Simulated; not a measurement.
# LiYCo2P5, BLYP: a self-consistent calculation at fixed positions

Program: an electronic-structure code (development build), plane waves with its own PAW datasets. The cell is a known structure type with other elements put in, then strained and with its atoms displaced. It was generated, and needn't be a real material.

## Input

Lengths are in Å, energies in eV and positions fractional. Keys for the starting density, mixing and convergence are left out.

```yaml
crystal:
  lattice:
    - [4.197245, 0.100364, 0.049185]
    - [0.100364, 4.103383, -0.100154]
    - [0.094806, -0.19305, 8.125397]
  atoms:
    - { symbol: Li, position: [0.967786, 0.977863, 0.972965] }
    - { symbol: "Y", position: [0.014211, 0.939319, 0.493387] }
    - { symbol: Co, position: [0.534603, 0.523792, 0.215834] }
    - { symbol: Co, position: [0.508241, 0.568333, 0.757828] }
    - { symbol: P, position: [0.455697, 0.483638, 0.982087] }
    - { symbol: P, position: [0.007733, 0.517485, 0.287954] }
    - { symbol: P, position: [0.486032, 0.002314, 0.306048] }
    - { symbol: P, position: [0.999743, 0.507898, 0.668659] }
    - { symbol: P, position: [0.483338, 0.022523, 0.693997] }
kpoints:
  mp_grid: { grid: [4, 5, 3], shift: [0.5, 0.5, 0.0] }
magnetization:
  spin_polarized: false
scf:
  occupations: { method: gaussian, width: 0.0103 }
  lower_state_search: "off"
hamiltonian:
  pseudopotentials: { kind: paw }
  xc: blyp
basis:
  ecutwfc: 420
```

## Result

- Free energy: -18131.4085 eV per cell, -2014.6009 eV per atom (its zero depends on the PAW datasets)
- Energy extrapolated to zero smearing: -18131.4082 eV per cell
- Valence electrons: 73
- k-points at the start of the run: 30
- Spin: not polarised

Electrons near each atom are the smooth valence density's integral over a sphere (radii in Å: Li 1.40, Y 1.40, Co 1.39, P 1.39). The spheres may overlap, only waves up to 11 Å⁻¹ are summed, and the values aren't ionic charges.

| Atom | Electrons |
|---|---|
| Li 1 | 2.39 |
| Y 2 | 9.63 |
| Co 3 | 17.91 |
| Co 4 | 18.07 |
| P 5 | 5.57 |
| P 6 | 4.96 |
| P 7 | 4.92 |
| P 8 | 4.95 |
| P 9 | 5.10 |

Long-wave Fourier components of the smooth valence density, as its integral over the cell times exp(-iG·r), in electrons:

| h k l | d, Å | Re | Im |
|---|---|---|---|
| 0 0 1 | 8.116 | -4.72 | 0.45 |
| 1 0 0 | 4.193 | -22.0 | 2.12 |
| 0 1 0 | 4.096 | -21.4 | 10.9 |
| 0 0 2 | 4.058 | -23.8 | -3.75 |
| 1 0 1 | 3.764 | -8.94 | 0.14 |
| 0 1 -1 | 3.731 | -7.10 | -2.52 |
| 1 0 -1 | 3.687 | -13.0 | 2.27 |
| 0 1 1 | 3.587 | -13.2 | -0.84 |
| 1 1 0 | 3.005 | 24.2 | -7.39 |
| 0 1 -2 | 2.956 | 27.4 | -10.3 |
| 1 0 2 | 2.953 | 30.2 | 0.39 |
| 1 0 -2 | 2.880 | 27.5 | -7.14 |
| 1 -1 0 | 2.860 | 25.1 | 1.00 |
| 1 1 -1 | 2.834 | 2.29 | -1.70 |

This state isn't known to be the ground state.
